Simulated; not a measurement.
# Ga15N16, PBE: a self-consistent calculation at fixed positions

Program: an electronic-structure code (development build), plane waves with its own PAW datasets. The cell is a crystal's, with a point defect. It was generated, and needn't be a real material. It carries a charge of -1 e.

## Input

Lengths are in Å, energies in eV and positions fractional. Keys for the starting density, mixing and convergence are left out.

```yaml
crystal:
  lattice:
    - [-4.45711976, 4.45711976, 4.45711976]
    - [4.45711976, -4.45711976, 4.45711976]
    - [4.45711976, 4.45711976, -4.45711976]
  atoms:
    - { symbol: Ga, position: [0.0, 0.25, 0.75] }
    - { symbol: Ga, position: [0.0, 0.5, 0.5] }
    - { symbol: Ga, position: [0.0, 0.75, 0.25] }
    - { symbol: Ga, position: [0.25, 0.0, 0.75] }
    - { symbol: Ga, position: [0.25, 0.25, 0.5] }
    - { symbol: Ga, position: [0.25, 0.5, 0.25] }
    - { symbol: Ga, position: [0.25, 0.75, 0.0] }
    - { symbol: Ga, position: [0.5, 0.0, 0.5] }
    - { symbol: Ga, position: [0.5, 0.25, 0.25] }
    - { symbol: Ga, position: [0.5, 0.5, 0.0] }
    - { symbol: Ga, position: [0.5, 0.75, 0.75] }
    - { symbol: Ga, position: [0.75, 0.0, 0.25] }
    - { symbol: Ga, position: [0.75, 0.25, 0.0] }
    - { symbol: Ga, position: [0.75, 0.5, 0.75] }
    - { symbol: Ga, position: [0.75, 0.75, 0.5] }
    - { symbol: "N", position: [0.260624051, 0.260624051, 0.260624051], spin: 0.5 }
    - { symbol: "N", position: [0.25, 0.5, 0.0] }
    - { symbol: "N", position: [0.25, 0.75, 0.75] }
    - { symbol: "N", position: [0.25, 0.0, 0.5] }
    - { symbol: "N", position: [0.5, 0.25, 0.0] }
    - { symbol: "N", position: [0.5, 0.5, 0.75] }
    - { symbol: "N", position: [0.5, 0.75, 0.5] }
    - { symbol: "N", position: [0.5, 0.0, 0.25] }
    - { symbol: "N", position: [0.75, 0.25, 0.75] }
    - { symbol: "N", position: [0.75, 0.5, 0.5] }
    - { symbol: "N", position: [0.75, 0.75, 0.25] }
    - { symbol: "N", position: [0.739375949, 0.0, 0.0], spin: 0.5 }
    - { symbol: "N", position: [0.0, 0.25, 0.5] }
    - { symbol: "N", position: [0.0, 0.5, 0.25] }
    - { symbol: "N", position: [0.0, 0.739375949, 0.0], spin: 0.5 }
    - { symbol: "N", position: [0.0, 0.0, 0.739375949], spin: 0.5 }
kpoints:
  mp_grid: { grid: [3, 3, 3], shift: [0.0, 0.0, 0.0] }
magnetization:
  spin_polarized: true
scf:
  occupations: { method: fermi_dirac }
hamiltonian:
  pseudopotentials: { kind: paw }
  xc: pbe
basis:
  ecutwfc: 420
total_charge: -1
```

## Result

- Free energy: -62885.9494 eV per cell, -2028.5790 eV per atom (its zero depends on the PAW datasets)
- Energy extrapolated to zero smearing: -62885.8728 eV per cell
- Valence electrons: 276
- k-points at the start of the run: 4
- Spin: collinear

Electrons near each atom are the smooth valence density's integral over a sphere (radii in Å: Ga 1.40, N 1.02). The spheres may overlap, only waves up to 11 Å⁻¹ are summed, and the values aren't ionic charges. The spin moments are the program's own, from other spheres that don't overlap.

| Atom | Electrons | Spin moment, μB |
|---|---|---|
| Ga 1 | 13.22 | 0.00 |
| Ga 2 | 13.22 | 0.00 |
| Ga 3 | 13.22 | 0.00 |
| Ga 4 | 13.22 | 0.00 |
| Ga 5 | 13.22 | 0.00 |
| Ga 6 | 13.22 | 0.00 |
| Ga 7 | 13.22 | 0.00 |
| Ga 8 | 13.22 | 0.00 |
| Ga 9 | 13.22 | 0.00 |
| Ga 10 | 13.22 | 0.00 |
| Ga 11 | 13.22 | 0.00 |
| Ga 12 | 13.22 | 0.00 |
| Ga 13 | 13.22 | 0.00 |
| Ga 14 | 13.22 | 0.00 |
| Ga 15 | 13.22 | 0.00 |
| N 16 | 4.90 | 0.30 |
| N 17 | 5.06 | 0.03 |
| N 18 | 5.06 | 0.03 |
| N 19 | 5.06 | 0.03 |
| N 20 | 5.06 | 0.03 |
| N 21 | 5.06 | 0.03 |
| N 22 | 5.06 | 0.03 |
| N 23 | 5.06 | 0.03 |
| N 24 | 5.06 | 0.03 |
| N 25 | 5.06 | 0.03 |
| N 26 | 5.06 | 0.03 |
| N 27 | 4.90 | 0.30 |
| N 28 | 5.06 | 0.03 |
| N 29 | 5.06 | 0.03 |
| N 30 | 4.90 | 0.30 |
| N 31 | 4.90 | 0.30 |

Long-wave Fourier components of the smooth valence density, as the integral over the cell of the density times exp(-iG·r), in electrons:

| h k l | d, Å | Re | Im |
|---|---|---|---|
| 0 0 1 | 6.303 | -12.2 | 0.00 |
| 0 1 0 | 6.303 | -12.2 | 0.00 |
| 0 1 -1 | 6.303 | -12.2 | 0.00 |
| 1 0 0 | 6.303 | -12.2 | 0.00 |
| 1 0 -1 | 6.303 | -12.2 | 0.00 |
| 1 -1 0 | 6.303 | -12.2 | 0.00 |
| 1 1 -1 | 4.457 | -11.7 | 0.00 |
| 1 -1 1 | 4.457 | -11.7 | 0.00 |
| 1 -1 -1 | 4.457 | -11.7 | 0.00 |
| 0 1 1 | 3.639 | -10.3 | 0.52 |
| 0 1 -2 | 3.639 | -10.3 | 0.52 |
| 0 2 -1 | 3.639 | -10.3 | -0.52 |
| 1 0 1 | 3.639 | -10.3 | 0.52 |
| 1 0 -2 | 3.639 | -10.3 | 0.52 |

This state isn't known to be the ground state.
